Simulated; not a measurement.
# In2O9Nb5, r2SCAN: a self-consistent calculation at fixed positions

Program: an electronic-structure code (development build), plane waves with its own PAW datasets. The cell is a known structure type with other elements put in, at an estimated volume. It was generated, and needn't be a real material.

## Input

Lengths are in Å, energies in eV and positions fractional. Keys for the starting density, mixing and convergence are left out.

```yaml
crystal:
  lattice:
    - [4.007758, 0.0, 0.0]
    - [0.0, 4.007758, 0.0]
    - [0.0, 0.0, 11.747505]
  atoms:
    - { symbol: In, position: [0.0, 0.0, 0.1681] }
    - { symbol: In, position: [0.0, 0.0, 0.8319] }
    - { symbol: O, position: [0.5, 0.5, 0.1622] }
    - { symbol: O, position: [0.5, 0.5, 0.8378] }
    - { symbol: O, position: [0.0, 0.0, 0.5] }
    - { symbol: Nb, position: [0.0, 0.5, 0.5] }
    - { symbol: Nb, position: [0.5, 0.0, 0.5] }
    - { symbol: O, position: [0.5, 0.0, 0.0] }
    - { symbol: O, position: [0.0, 0.5, 0.0] }
    - { symbol: Nb, position: [0.5, 0.5, 0.0] }
    - { symbol: O, position: [0.5, 0.0, 0.3353] }
    - { symbol: O, position: [0.0, 0.5, 0.3353] }
    - { symbol: O, position: [0.5, 0.0, 0.6647] }
    - { symbol: O, position: [0.0, 0.5, 0.6647] }
    - { symbol: Nb, position: [0.5, 0.5, 0.3375] }
    - { symbol: Nb, position: [0.5, 0.5, 0.6625] }
kpoints:
  mp_grid: { grid: [5, 5, 2], shift: [0.5, 0.5, 0.5] }
magnetization:
  spin_polarized: false
scf:
  occupations: { method: fermi_dirac, width: 0.1409 }
  lower_state_search: "off"
hamiltonian:
  pseudopotentials: { kind: paw }
  xc: r2scan
basis:
  ecutwfc: 500
```

## Result

- Free energy: -39168.1958 eV per cell, -2448.0122 eV per atom (its zero depends on the PAW datasets)
- Energy extrapolated to zero smearing: -39168.0609 eV per cell
- Valence electrons: 145
- k-points at the start of the run: 6
- Spin: not polarised

Electrons near each atom are the smooth valence density's integral over a sphere (radii in Å: In 1.40, O 0.95, Nb 1.40). The spheres may overlap, only waves up to 11 Å⁻¹ are summed, and the values aren't ionic charges.

| Atom | Electrons |
|---|---|
| In 1 | 11.33 |
| In 2 | 11.33 |
| O 3 | 5.79 |
| O 4 | 5.79 |
| O 5 | 6.00 |
| Nb 6 | 12.55 |
| Nb 7 | 12.55 |
| O 8 | 5.78 |
| O 9 | 5.78 |
| Nb 10 | 12.16 |
| O 11 | 5.92 |
| O 12 | 5.92 |
| O 13 | 5.92 |
| O 14 | 5.92 |
| Nb 15 | 12.09 |
| Nb 16 | 12.09 |

Long-wave Fourier components of the smooth valence density, as its integral over the cell times exp(-iG·r), in electrons:

| h k l | d, Å | Re | Im |
|---|---|---|---|
| 0 0 1 | 11.748 | -13.0 | 0.00 |
| 0 0 2 | 5.874 | 12.2 | 0.00 |
| 0 1 0 | 4.008 | -12.8 | 0.00 |
| 1 0 0 | 4.008 | -12.8 | 0.00 |
| 0 0 3 | 3.916 | 4.64 | 0.00 |
| 0 1 1 | 3.793 | -0.61 | 0.00 |
| 0 1 -1 | 3.793 | -0.61 | 0.00 |
| 1 0 1 | 3.793 | -0.61 | 0.00 |
| 1 0 -1 | 3.793 | -0.61 | 0.00 |
| 0 1 2 | 3.311 | -0.41 | 0.00 |
| 0 1 -2 | 3.311 | -0.41 | 0.00 |
| 1 0 2 | 3.311 | -0.41 | 0.00 |
| 1 0 -2 | 3.311 | -0.41 | 0.00 |
| 0 0 4 | 2.937 | 3.72 | 0.00 |

This state isn't known to be the ground state.
